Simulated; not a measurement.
# Ge6CuCe2, a composed functional: a self-consistent calculation at fixed positions

Program: an electronic-structure code (development build), plane waves with its own PAW datasets. The cell is strained, with displaced atoms. It was generated, and needn't be a real material.

## Input

Lengths are in Å, energies in eV and positions fractional. Keys for the starting density, mixing and convergence are left out.

```yaml
crystal:
  lattice:
    - [-4.069517, -0.001636, -0.063001]
    - [-0.001692, -4.209399, 0.027944]
    - [0.167335, 2.033298, 11.032534]
  atoms:
    - { symbol: Ge, position: [0.472716, 0.147061, 0.258323] }
    - { symbol: Ge, position: [0.542492, 0.576232, 0.120667] }
    - { symbol: Cu, position: [0.541187, 0.250667, 0.464736] }
    - { symbol: Ge, position: [0.018805, 0.286532, 0.583814] }
    - { symbol: Ge, position: [0.483332, 0.892391, 0.780167] }
    - { symbol: Ce, position: [0.0107, 0.021235, 0.993291] }
    - { symbol: Ge, position: [0.063603, 0.399311, 0.785138] }
    - { symbol: Ce, position: [0.006888, 0.679839, 0.345987] }
    - { symbol: Ge, position: [0.452207, 0.748727, 0.563901] }
kpoints:
  mp_grid: { grid: [5, 4, 2], shift: [0.5, 0.0, 0.0] }
magnetization:
  spin_polarized: false
scf:
  occupations: { method: gaussian, width: 0.1934 }
  lower_state_search: "off"
hamiltonian:
  pseudopotentials: { kind: paw }
  xc: { exchange: { pbe: 0.86, rpw86: 0.14 }, correlation: pbe }
basis:
  ecutwfc: 420
```

## Result

- Free energy: -45595.4863 eV per cell, -5066.1651 eV per atom (its zero depends on the PAW datasets)
- Energy extrapolated to zero smearing: -45595.3696 eV per cell
- Valence electrons: 127
- k-points at the start of the run: 22
- Spin: not polarised

Electrons near each atom are the smooth valence density's integral over a sphere (radii in Å: Ge 1.40, Cu 1.40, Ce 1.40). The spheres may overlap, only waves up to 11 Å⁻¹ are summed, and the values aren't ionic charges.

| Atom | Electrons |
|---|---|
| Ge 1 | 13.12 |
| Ge 2 | 12.95 |
| Cu 3 | 19.10 |
| Ge 4 | 13.20 |
| Ge 5 | 12.94 |
| Ce 6 | 9.32 |
| Ge 7 | 13.06 |
| Ce 8 | 9.37 |
| Ge 9 | 13.21 |

Long-wave Fourier components of the smooth valence density, as its integral over the cell times exp(-iG·r), in electrons:

| h k l | d, Å | Re | Im |
|---|---|---|---|
| 0 0 1 | 11.042 | -22.8 | 3.02 |
| 0 0 2 | 5.521 | 1.77 | -4.27 |
| 0 1 0 | 4.145 | -2.36 | -14.1 |
| 0 1 -1 | 4.125 | 6.02 | 13.4 |
| 1 0 0 | 4.068 | -24.2 | -5.70 |
| 1 0 -1 | 3.856 | 3.14 | -16.1 |
| 1 0 1 | 3.780 | 19.0 | 17.7 |
| 0 0 3 | 3.681 | -21.9 | -4.71 |
| 0 1 1 | 3.675 | -1.28 | 15.6 |
| 0 1 -2 | 3.634 | -7.85 | -16.2 |
| 1 0 -2 | 3.324 | -1.62 | 0.64 |
| 1 0 2 | 3.228 | -1.13 | 13.0 |
| 0 1 2 | 3.067 | 4.48 | 3.57 |
| 0 1 -3 | 3.027 | 5.73 | -3.53 |

This state isn't known to be the ground state.
